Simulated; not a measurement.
# OsPt, a composed functional: a self-consistent calculation at fixed positions

Program: an electronic-structure code (development build), plane waves with its own PAW datasets. The cell is a known structure type with other elements put in, then strained and with its atoms displaced. It was generated, and needn't be a real material.

## Input

Lengths are in Å, energies in eV and positions fractional. Keys for the starting density, mixing and convergence are left out.

```yaml
crystal:
  lattice:
    - [3.034173, 0.042186, -0.016828]
    - [0.042186, 3.157194, -0.026444]
    - [-0.016828, -0.026444, 3.073539]
  atoms:
    - { symbol: Os, position: [0.503335, 0.516988, 0.476981] }
    - { symbol: Pt, position: [0.997689, 0.971099, 0.988297] }
kpoints:
  mp_grid: { grid: [6, 6, 6], shift: [0.5, 0.5, 0.0] }
magnetization:
  spin_polarized: false
scf:
  occupations: { method: cold, width: 0.1149 }
  lower_state_search: "off"
hamiltonian:
  pseudopotentials: { kind: paw }
  xc: { exchange: { b88: 0.83, pbe: 0.17 }, correlation: pbesol }
basis:
  ecutwfc: 420
```

## Result

- Free energy: -24002.1857 eV per cell, -12001.0928 eV per atom (its zero depends on the PAW datasets)
- Energy extrapolated to zero smearing: -24002.1877 eV per cell
- Valence electrons: 34
- k-points at the start of the run: 108
- Spin: not polarised

Electrons near each atom are the smooth valence density's integral over a sphere (radii in Å: Os 1.40, Pt 1.40). The spheres may overlap, only waves up to 11 Å⁻¹ are summed, and the values aren't ionic charges.

| Atom | Electrons |
|---|---|
| Os 1 | 14.94 |
| Pt 2 | 17.36 |

Long-wave Fourier components of the smooth valence density, as its integral over the cell times exp(-iG·r), in electrons:

| h k l | d, Å | Re | Im |
|---|---|---|---|
| 0 1 0 | 3.156 | 1.69 | 3.09 |
| 0 0 1 | 3.073 | 1.88 | -0.53 |
| 1 0 0 | 3.033 | 1.82 | 0.35 |
| 0 1 -1 | 2.220 | 13.4 | -0.70 |
| 1 1 0 | 2.217 | 13.4 | 0.69 |
| 0 1 1 | 2.183 | 13.0 | 2.08 |
| 1 0 -1 | 2.170 | 13.1 | -1.40 |
| 1 -1 0 | 2.158 | 12.9 | -0.70 |
| 1 0 1 | 2.147 | 12.9 | 1.34 |
| 1 1 -1 | 1.815 | 1.20 | 1.78 |
| 1 1 1 | 1.782 | 0.87 | 1.28 |
| 1 -1 1 | 1.769 | 1.12 | -1.37 |
| 1 -1 -1 | 1.763 | 0.90 | -0.95 |
| 0 2 0 | 1.578 | 6.53 | 0.74 |

This state isn't known to be the ground state.
